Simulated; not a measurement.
# Ce4Ni8, PBE +U: a self-consistent calculation at fixed positions

Program: an electronic-structure code (development build), plane waves with its own PAW datasets. The cell matches entry 1524647 of the Crystallography Open Database, at 0.969 times its volume per atom.

## Input

Lengths are in Å, energies in eV and positions fractional. Keys for the starting density, mixing and convergence are left out.

```yaml
crystal:
  lattice:
    - [3.57520921, 3.57520921, 7.15041841]
    - [7.15041841, 3.57520921, 3.57520921]
    - [3.57520921, 7.15041841, 3.57520921]
  atoms:
    - { symbol: Ce, position: [0.0, 0.0, 0.0] }
    - { symbol: Ce, position: [0.5, 0.5, 0.5] }
    - { symbol: Ce, position: [0.125, 0.125, 0.125] }
    - { symbol: Ce, position: [0.625, 0.625, 0.625] }
    - { symbol: Ni, position: [0.3125, 0.3125, 0.3125] }
    - { symbol: Ni, position: [0.8125, 0.8125, 0.8125] }
    - { symbol: Ni, position: [0.0625, 0.5625, 0.0625] }
    - { symbol: Ni, position: [0.5625, 0.0625, 0.5625] }
    - { symbol: Ni, position: [0.0625, 0.5625, 0.5625] }
    - { symbol: Ni, position: [0.5625, 0.0625, 0.0625] }
    - { symbol: Ni, position: [0.0625, 0.0625, 0.5625] }
    - { symbol: Ni, position: [0.5625, 0.5625, 0.0625] }
kpoints:
  mp_grid: { grid: [4, 4, 4], shift: [0.0, 0.0, 0.0] }
magnetization:
  spin_polarized: true
scf:
  occupations: { method: gaussian, width: 0.0143 }
hamiltonian:
  pseudopotentials: { kind: paw }
  xc: pbe
  hubbard:
    projectors: all-electron-ortho-atomic
    sites:
      - { species: Ce, l: f, u_eff: 5.03 }
      - { species: Ni, l: d, u_eff: 1.85 }
basis:
  ecutwfc: 420
```

## Result

- Free energy: -73012.4326 eV per cell, -6084.3694 eV per atom (its zero depends on the PAW datasets)
- Energy extrapolated to zero smearing: -73012.4321 eV per cell
- Valence electrons: 192
- k-points at the start of the run: 13
- Spin: collinear
- Total spin moment of the cell: about 4.1 μB

Electrons near each atom are the smooth valence density's integral over a sphere (radii in Å: Ce 1.40, Ni 1.38). The spheres may overlap, only waves up to 11 Å⁻¹ are summed, and the values aren't ionic charges. The spin moments are the program's own, from other spheres that don't overlap.

| Atom | Electrons | Spin moment, μB |
|---|---|---|
| Ce 1 | 9.58 | 1.00 |
| Ce 2 | 9.58 | 1.00 |
| Ce 3 | 9.58 | 1.00 |
| Ce 4 | 9.58 | 1.00 |
| Ni 5 | 17.90 | -0.04 |
| Ni 6 | 17.90 | -0.04 |
| Ni 7 | 17.90 | -0.04 |
| Ni 8 | 17.90 | -0.04 |
| Ni 9 | 17.90 | -0.04 |
| Ni 10 | 17.90 | -0.04 |
| Ni 11 | 17.90 | -0.04 |
| Ni 12 | 17.90 | -0.04 |

Long-wave Fourier components of the smooth valence density, as its integral over the cell times exp(-iG·r), in electrons:

| h k l | d, Å | Re | Im |
|---|---|---|---|
| 2 2 2 | 4.128 | -29.6 | -29.6 |
| 1 1 0 | 4.128 | -29.6 | 29.6 |
| 0 1 1 | 4.128 | -29.6 | 29.6 |
| 1 0 1 | 4.128 | -29.6 | 29.6 |
| 3 3 2 | 2.528 | 12.9 | 0.00 |
| 3 2 3 | 2.528 | 12.9 | 0.00 |
| 2 3 3 | 2.528 | 12.9 | 0.00 |
| 0 1 -1 | 2.528 | 12.9 | 0.00 |
| 1 0 -1 | 2.528 | 12.9 | 0.00 |
| 1 -1 0 | 2.528 | 12.9 | 0.00 |
| 4 3 3 | 2.156 | 35.6 | -35.6 |
| 3 3 4 | 2.156 | 35.6 | -35.6 |
| 3 4 3 | 2.156 | 35.6 | -35.6 |
| 3 2 1 | 2.156 | 35.6 | 35.6 |

This state isn't known to be the ground state. An open f shell has many self-consistent states, and a run often ends in a higher one.
